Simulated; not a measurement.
# O6CuCr2, LDA: a self-consistent calculation at fixed positions

Program: an electronic-structure code (development build), plane waves with its own PAW datasets. The cell is a known structure type with other elements put in, at an estimated volume. It was generated, and needn't be a real material.

## Input

Lengths are in Å, energies in eV and positions fractional. Keys for the starting density, mixing and convergence are left out.

```yaml
crystal:
  lattice:
    - [0.0, 3.44567058, 0.0]
    - [4.51906195, -1.72283478, 0.0]
    - [2.52510275, 0.0, -6.24985491]
  atoms:
    - { symbol: O, position: [0.306, 0.612, 0.5623] }
    - { symbol: O, position: [0.694, 0.388, 0.4377] }
    - { symbol: Cu, position: [0.0, 0.0, 0.0] }
    - { symbol: Cr, position: [0.188, 0.376, 0.3603] }
    - { symbol: Cr, position: [0.812, 0.624, 0.6397] }
    - { symbol: O, position: [0.331, 0.662, 0.1265] }
    - { symbol: O, position: [0.669, 0.338, 0.8735] }
    - { symbol: O, position: [0.027, 0.054, 0.3024] }
    - { symbol: O, position: [0.973, 0.946, 0.6976] }
kpoints:
  mp_grid: { grid: [6, 4, 3], shift: [0.0, 0.0, 0.0] }
magnetization:
  spin_polarized: true
  magnetic_field: -24.03
scf:
  occupations: { method: fermi_dirac }
hamiltonian:
  pseudopotentials: { kind: paw }
  xc: lda
basis:
  ecutwfc: 420
```

## Result

- Free energy: -16531.2321 eV per cell, -1836.8036 eV per atom (its zero depends on the PAW datasets)
- Energy extrapolated to zero smearing: -16531.1685 eV per cell
- Valence electrons: 83
- k-points at the start of the run: 38
- Spin: collinear
- Total spin moment of the cell: about -0.8 μB

Electrons near each atom are the smooth valence density's integral over a sphere (radii in Å: O 0.95, Cu 1.40, Cr 1.40). The spheres may overlap, only waves up to 11 Å⁻¹ are summed, and the values aren't ionic charges. The spin moments are the program's own, from other spheres that don't overlap.

| Atom | Electrons | Spin moment, μB |
|---|---|---|
| O 1 | 5.76 | 0.01 |
| O 2 | 5.76 | 0.01 |
| Cu 3 | 18.23 | 0.06 |
| Cr 4 | 16.19 | -0.34 |
| Cr 5 | 16.19 | -0.34 |
| O 6 | 5.65 | 0.01 |
| O 7 | 5.65 | 0.01 |
| O 8 | 5.67 | -0.01 |
| O 9 | 5.67 | -0.01 |

Long-wave Fourier components of the smooth valence density, as its integral over the cell times exp(-iG·r), in electrons:

| h k l | d, Å | Re | Im |
|---|---|---|---|
| 0 0 1 | 6.250 | -4.35 | 0.00 |
| 0 1 1 | 4.305 | 15.2 | 0.00 |
| 0 1 0 | 4.190 | -2.84 | 0.00 |
| 1 0 0 | 3.187 | 23.4 | 0.00 |
| 1 -1 0 | 3.187 | 23.4 | 0.00 |
| 0 1 2 | 3.129 | 32.3 | 0.00 |
| 0 0 2 | 3.125 | 10.3 | 0.00 |
| 1 0 1 | 3.018 | -9.79 | 0.00 |
| 1 -1 -1 | 3.018 | -9.79 | 0.00 |
| 0 1 -1 | 2.999 | 32.7 | 0.00 |
| 1 0 -1 | 2.688 | 22.5 | 0.00 |
| 1 -1 1 | 2.688 | 22.5 | 0.00 |
| 1 0 2 | 2.409 | 7.98 | 0.00 |
| 1 -1 -2 | 2.409 | 7.98 | 0.00 |

This state isn't known to be the ground state.
